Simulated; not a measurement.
# Ag2As4Ce2SrGaHSi, a composed functional: a self-consistent calculation at fixed positions

Program: an electronic-structure code (development build), plane waves with its own PAW datasets. The cell is a stack of two films. It was generated, and needn't be a real material.

## Input

Lengths are in Å, energies in eV and positions fractional. Keys for the starting density, mixing and convergence are left out.

```yaml
crystal:
  lattice:
    - [4.233346, 0.032007, 0.017386]
    - [0.03516, 4.667128, 0.015115]
    - [0.060667, 0.048011, 14.752572]
  atoms:
    - { symbol: Ag, position: [0.219151, 0.344175, 0.057954] }
    - { symbol: Ag, position: [0.773263, 0.842541, 0.059302] }
    - { symbol: As, position: [0.752083, 0.320039, 0.170874] }
    - { symbol: As, position: [0.232456, 0.842537, 0.584646] }
    - { symbol: Ce, position: [0.779639, 0.339253, 0.524438] }
    - { symbol: Ce, position: [0.227492, 0.802947, 0.232086] }
    - { symbol: As, position: [0.249358, 0.327688, 0.371935] }
    - { symbol: As, position: [0.752042, 0.829317, 0.376283] }
    - { symbol: Sr, position: [0.967746, 0.481167, 0.831368] }
    - { symbol: Ga, position: [0.432311, 0.054914, 0.733137] }
    - { symbol: H, position: [0.44301, 0.401164, 0.737463] }
    - { symbol: Si, position: [0.458684, 0.967605, 0.913843] }
kpoints:
  mp_grid: { grid: [4, 4, 2], shift: [0.5, 0.5, 0.0] }
magnetization:
  spin_polarized: false
scf:
  occupations: { method: fermi_dirac }
  lower_state_search: "off"
hamiltonian:
  pseudopotentials: { kind: paw }
  xc: { exchange: { slater: 0.79, rpbe: 0.21 }, correlation: pbe }
basis:
  ecutwfc: 420
```

## Result

- Free energy: -54465.1334 eV per cell, -4538.7611 eV per atom (its zero depends on the PAW datasets)
- Energy extrapolated to zero smearing: -54464.8734 eV per cell
- Valence electrons: 150
- k-points at the start of the run: 16
- Spin: not polarised

Electrons near each atom are the smooth valence density's integral over a sphere (radii in Å: Ag 1.40, As 1.40, Ce 1.40, Sr 1.40, Ga 1.40, H 0.66, Si 1.40). The spheres may overlap, only waves up to 11 Å⁻¹ are summed, and the values aren't ionic charges.

| Atom | Electrons |
|---|---|
| Ag 1 | 17.98 |
| Ag 2 | 17.98 |
| As 3 | 13.92 |
| As 4 | 13.86 |
| Ce 5 | 9.22 |
| Ce 6 | 9.26 |
| As 7 | 13.84 |
| As 8 | 13.85 |
| Sr 9 | 8.01 |
| Ga 10 | 12.02 |
| H 11 | 0.63 |
| Si 12 | 2.92 |

Long-wave Fourier components of the smooth valence density, as its integral over the cell times exp(-iG·r), in electrons:

| h k l | d, Å | Re | Im |
|---|---|---|---|
| 0 0 1 | 14.752 | 4.92 | -25.5 |
| 0 0 2 | 7.376 | 9.20 | -17.5 |
| 0 0 3 | 4.917 | 6.97 | -30.6 |
| 0 1 0 | 4.667 | 5.11 | -4.49 |
| 0 1 1 | 4.457 | -9.58 | 2.99 |
| 0 1 -1 | 4.441 | -4.24 | -16.8 |
| 1 0 0 | 4.233 | 3.01 | -3.85 |
| 1 0 1 | 4.077 | 17.2 | 0.85 |
| 1 0 -1 | 4.060 | -7.61 | 17.1 |
| 0 1 2 | 3.955 | -5.17 | -2.25 |
| 0 1 -2 | 3.932 | -3.51 | 10.2 |
| 0 0 4 | 3.688 | -13.5 | -28.5 |
| 1 0 2 | 3.684 | 9.10 | 4.49 |
| 1 0 -2 | 3.659 | 11.5 | 3.39 |

This state isn't known to be the ground state.
